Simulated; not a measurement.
# Cu4, r2SCAN: a self-consistent calculation at fixed positions

Program: an electronic-structure code (development build), plane waves with its own PAW datasets. The cell is a known structure type with other elements put in, then strained and with its atoms displaced. It was generated, and needn't be a real material.

## Input

Lengths are in Å, energies in eV and positions fractional. Keys for the starting density, mixing and convergence are left out.

```yaml
crystal:
  lattice:
    - [3.747607, 0.001296, 0.003613]
    - [0.001296, 3.740229, -0.003885]
    - [0.003613, -0.003885, 3.73699]
  atoms:
    - { symbol: Cu, position: [0.034543, 0.959812, 0.952337] }
    - { symbol: Cu, position: [0.042709, 0.47106, 0.497037] }
    - { symbol: Cu, position: [0.376704, 0.019838, 0.514548] }
    - { symbol: Cu, position: [0.518991, 0.44494, 0.997671] }
kpoints:
  mp_grid: { grid: [5, 5, 5], shift: [0.5, 0.5, 0.5] }
magnetization:
  spin_polarized: false
scf:
  occupations: { method: fermi_dirac }
  lower_state_search: "off"
hamiltonian:
  pseudopotentials: { kind: paw }
  xc: r2scan
basis:
  ecutwfc: 500
```

## Result

- Free energy: -26523.2669 eV per cell, -6630.8167 eV per atom (its zero depends on the PAW datasets)
- Energy extrapolated to zero smearing: -26523.2360 eV per cell
- Valence electrons: 76
- k-points at the start of the run: 63
- Spin: not polarised

Electrons near each atom are the smooth valence density's integral over a sphere (radii in Å: Cu 1.40). The spheres may overlap, only waves up to 11 Å⁻¹ are summed, and the values aren't ionic charges.

| Atom | Electrons |
|---|---|
| Cu 1 | 18.83 |
| Cu 2 | 18.84 |
| Cu 3 | 19.10 |
| Cu 4 | 18.56 |

Long-wave Fourier components of the smooth valence density, as its integral over the cell times exp(-iG·r), in electrons:

| h k l | d, Å | Re | Im |
|---|---|---|---|
| 1 0 0 | 3.748 | 3.71 | -16.9 |
| 0 1 0 | 3.740 | 0.59 | -6.29 |
| 0 0 1 | 3.737 | -0.65 | 6.10 |
| 1 0 1 | 2.649 | -2.63 | 14.6 |
| 1 1 0 | 2.648 | 2.50 | -3.54 |
| 1 -1 0 | 2.646 | 3.64 | -17.1 |
| 0 1 -1 | 2.646 | 0.55 | -2.43 |
| 1 0 -1 | 2.644 | -5.97 | 9.37 |
| 0 1 1 | 2.641 | -1.11 | 8.01 |
| 1 -1 1 | 2.163 | 42.0 | -3.63 |
| 1 1 -1 | 2.161 | 44.3 | 6.26 |
| 1 1 1 | 2.161 | 45.3 | 12.4 |
| 1 -1 -1 | 2.157 | 36.6 | -9.31 |
| 2 0 0 | 1.874 | 29.7 | -1.86 |

This state isn't known to be the ground state.
